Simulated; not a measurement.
# Sc2P2O8, PBE: a self-consistent calculation at fixed positions

Program: an electronic-structure code (development build), plane waves with its own PAW datasets. The cell matches entry 1530428 of the Crystallography Open Database, at 0.972 times its volume per atom.

## Input

Lengths are in Å, energies in eV and positions fractional. Keys for the starting density, mixing and convergence are left out.

```yaml
crystal:
  lattice:
    - [-3.256053, 3.256053, 2.868239]
    - [3.256053, -3.256053, 2.868239]
    - [3.256053, 3.256053, -2.868239]
  atoms:
    - { symbol: Sc, position: [0.875, 0.125, 0.75] }
    - { symbol: Sc, position: [0.125, 0.875, 0.25] }
    - { symbol: P, position: [0.625, 0.375, 0.25] }
    - { symbol: P, position: [0.375, 0.625, 0.75] }
    - { symbol: O, position: [0.6376, 0.2071, 0.4305] }
    - { symbol: O, position: [0.2071, 0.2766, 0.5695] }
    - { symbol: O, position: [0.2766, 0.2071, 0.0695] }
    - { symbol: O, position: [0.2071, 0.6376, 0.9305] }
    - { symbol: O, position: [0.3624, 0.7929, 0.5695] }
    - { symbol: O, position: [0.7929, 0.3624, 0.0695] }
    - { symbol: O, position: [0.7234, 0.7929, 0.9305] }
    - { symbol: O, position: [0.7929, 0.7234, 0.4305] }
kpoints:
  mp_grid: { grid: [4, 4, 4], shift: [0.0, 0.0, 0.0] }
magnetization:
  spin_polarized: false
scf:
  occupations: { method: fermi_dirac }
  lower_state_search: "off"
hamiltonian:
  pseudopotentials: { kind: paw }
  xc: pbe
basis:
  ecutwfc: 420
```

## Result

- Free energy: -10336.8835 eV per cell, -861.4070 eV per atom (its zero depends on the PAW datasets)
- Energy extrapolated to zero smearing: -10336.8835 eV per cell
- Valence electrons: 80
- k-points at the start of the run: 13
- Spin: not polarised

Electrons near each atom are the smooth valence density's integral over a sphere (radii in Å: Sc 1.40, P 1.39, O 0.95). The spheres may overlap, only waves up to 11 Å⁻¹ are summed, and the values aren't ionic charges.

| Atom | Electrons |
|---|---|
| Sc 1 | 9.87 |
| Sc 2 | 9.87 |
| P 3 | 10.25 |
| P 4 | 10.25 |
| O 5 | 5.97 |
| O 6 | 5.97 |
| O 7 | 5.97 |
| O 8 | 5.97 |
| O 9 | 5.97 |
| O 10 | 5.97 |
| O 11 | 5.97 |
| O 12 | 5.97 |

Long-wave Fourier components of the smooth valence density, as its integral over the cell times exp(-iG·r), in electrons:

| h k l | d, Å | Re | Im |
|---|---|---|---|
| 1 0 -1 | 4.304 | 4.39 | 0.00 |
| 0 1 0 | 4.304 | 4.39 | 0.00 |
| 0 1 -1 | 4.304 | -4.39 | 0.00 |
| 1 0 0 | 4.304 | 4.39 | 0.00 |
| 1 -1 1 | 3.256 | -23.6 | 0.00 |
| 1 -1 -1 | 3.256 | 23.6 | 0.00 |
| 0 1 1 | 2.597 | -3.15 | 0.00 |
| 0 1 -2 | 2.597 | 3.15 | 0.00 |
| 1 0 1 | 2.597 | 3.15 | 0.00 |
| 1 0 -2 | 2.597 | 3.15 | 0.00 |
| 1 -2 0 | 2.597 | 3.15 | 0.00 |
| 1 -2 1 | 2.597 | 3.15 | 0.00 |
| 2 -1 0 | 2.597 | 3.15 | 0.00 |
| 2 -1 -1 | 2.597 | -3.15 | 0.00 |

This state isn't known to be the ground state.
